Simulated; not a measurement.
# RbNbO3, HSE06: a self-consistent calculation at fixed positions

Program: an electronic-structure code (development build), plane waves with its own PAW datasets. The cell is strained, with displaced atoms. It was generated, and needn't be a real material.

## Input

Lengths are in Å, energies in eV and positions fractional. Keys for the starting density, mixing and convergence are left out.

```yaml
crystal:
  lattice:
    - [-4.036371, 0.029311, 0.010128]
    - [0.013939, -2.953012, 2.994334]
    - [-0.028817, 2.912839, 2.954446]
  atoms:
    - { symbol: Rb, position: [0.000534, 0.997181, 0.995239] }
    - { symbol: Nb, position: [0.496729, 0.515972, 0.5275] }
    - { symbol: O, position: [0.006279, 0.454005, 0.456822] }
    - { symbol: O, position: [0.509509, 0.954118, 0.481017] }
    - { symbol: O, position: [0.494348, 0.474308, 0.969585] }
kpoints:
  mp_grid: { grid: [2, 2, 2], shift: [0, 0, 0] }
magnetization:
  spin_polarized: false
scf:
  occupations: { method: fermi_dirac }
hamiltonian:
  pseudopotentials: { kind: paw }
  xc: hse06
basis:
  ecutwfc: 420
```

## Result

The hybrid ran on the mesh above. Its free energy and density were then corrected to a 5×4×4 mesh, by adding the change that a PBE run showed between the two meshes.

- Free energy: -9530.5158 eV per cell, -1906.1032 eV per atom (its zero depends on the PAW datasets)
- Valence electrons: 40
- k-points at the start of the run: 8
- Spin: not polarised

Electrons near each atom are the smooth valence density's integral over a sphere (radii in Å: Rb 1.40, Nb 1.40, O 0.95). The spheres may overlap, only waves up to 11 Å⁻¹ are summed, and the values aren't ionic charges.

| Atom | Electrons |
|---|---|
| Rb 1 | 7.55 |
| Nb 2 | 11.87 |
| O 3 | 5.74 |
| O 4 | 5.76 |
| O 5 | 5.77 |

Long-wave Fourier components of the smooth valence density, as the integral over the cell of the density times exp(-iG·r), in electrons:

| h k l | d, Å | Re | Im |
|---|---|---|---|
| 0 1 0 | 4.205 | -8.02 | 0.17 |
| 0 0 1 | 4.148 | -7.83 | 0.66 |
| 1 0 0 | 4.036 | -7.92 | -0.28 |
| 0 1 1 | 2.974 | 5.86 | -2.61 |
| 0 1 -1 | 2.933 | 6.02 | -0.13 |
| 1 -1 0 | 2.922 | 6.35 | 3.16 |
| 1 0 1 | 2.913 | 6.03 | -2.67 |
| 1 1 0 | 2.902 | 6.00 | -1.74 |
| 1 0 -1 | 2.873 | 5.84 | 2.39 |
| 1 1 1 | 2.400 | 8.38 | 6.07 |
| 1 -1 1 | 2.389 | 9.08 | -0.55 |
| 1 -1 -1 | 2.388 | 8.13 | -6.69 |
| 1 1 -1 | 2.356 | 9.04 | -0.16 |
| 0 2 0 | 2.103 | 14.6 | 3.91 |

This state isn't known to be the ground state.
